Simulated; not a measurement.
# TbCsF2, r2SCAN: a self-consistent calculation at fixed positions

Program: an electronic-structure code (development build), plane waves with its own PAW datasets. The cell is a known structure type with other elements put in, at an estimated volume. It was generated, and needn't be a real material.

## Input

Lengths are in Å, energies in eV and positions fractional. Keys for the starting density, mixing and convergence are left out.

```yaml
crystal:
  lattice:
    - [4.720255, 0.0, 0.0]
    - [1.562448, 4.454163, 0.0]
    - [1.562448, 1.107702, 4.31423]
  atoms:
    - { symbol: Tb, position: [0.5, 0.5, 0.5] }
    - { symbol: Cs, position: [0.0, 0.0, 0.0] }
    - { symbol: F, position: [0.2913, 0.2913, 0.2913] }
    - { symbol: F, position: [0.7087, 0.7087, 0.7087] }
kpoints:
  mp_grid: { grid: [4, 4, 4], shift: [0.0, 0.0, 0.0] }
magnetization:
  spin_polarized: false
scf:
  occupations: { method: fermi_dirac }
  lower_state_search: "off"
hamiltonian:
  pseudopotentials: { kind: paw }
  xc: r2scan
basis:
  ecutwfc: 500
```

## Result

- Free energy: -17259.0643 eV per cell, -4314.7661 eV per atom (its zero depends on the PAW datasets)
- Energy extrapolated to zero smearing: -17258.8519 eV per cell
- Valence electrons: 42
- k-points at the start of the run: 13
- Spin: not polarised

Electrons near each atom are the smooth valence density's integral over a sphere (radii in Å: Tb 1.40, Cs 1.40, F 0.96). The spheres may overlap, only waves up to 11 Å⁻¹ are summed, and the values aren't ionic charges.

| Atom | Electrons |
|---|---|
| Tb 1 | 16.98 |
| Cs 2 | 6.73 |
| F 3 | 6.72 |
| F 4 | 6.72 |

Long-wave Fourier components of the smooth valence density, as its integral over the cell times exp(-iG·r), in electrons:

| h k l | d, Å | Re | Im |
|---|---|---|---|
| 1 0 0 | 4.314 | -12.7 | 0.00 |
| 0 0 1 | 4.314 | -12.7 | 0.00 |
| 0 1 0 | 4.314 | -12.7 | 0.00 |
| 1 0 1 | 3.519 | 6.60 | 0.00 |
| 1 1 0 | 3.519 | 6.60 | 0.00 |
| 0 1 1 | 3.519 | 6.60 | 0.00 |
| 1 1 1 | 3.513 | -0.77 | 0.00 |
| 1 0 -1 | 2.730 | 23.8 | 0.00 |
| 1 -1 0 | 2.730 | 23.8 | 0.00 |
| 0 1 -1 | 2.730 | 23.8 | 0.00 |
| 1 1 -1 | 2.307 | -10.4 | 0.00 |
| 1 -1 1 | 2.307 | -10.4 | 0.00 |
| 1 -1 -1 | 2.307 | -10.4 | 0.00 |
| 2 1 1 | 2.302 | 15.3 | 0.00 |

A later search on this cell and these settings reached a state 184 meV per atom lower, so the state above isn't the ground state.
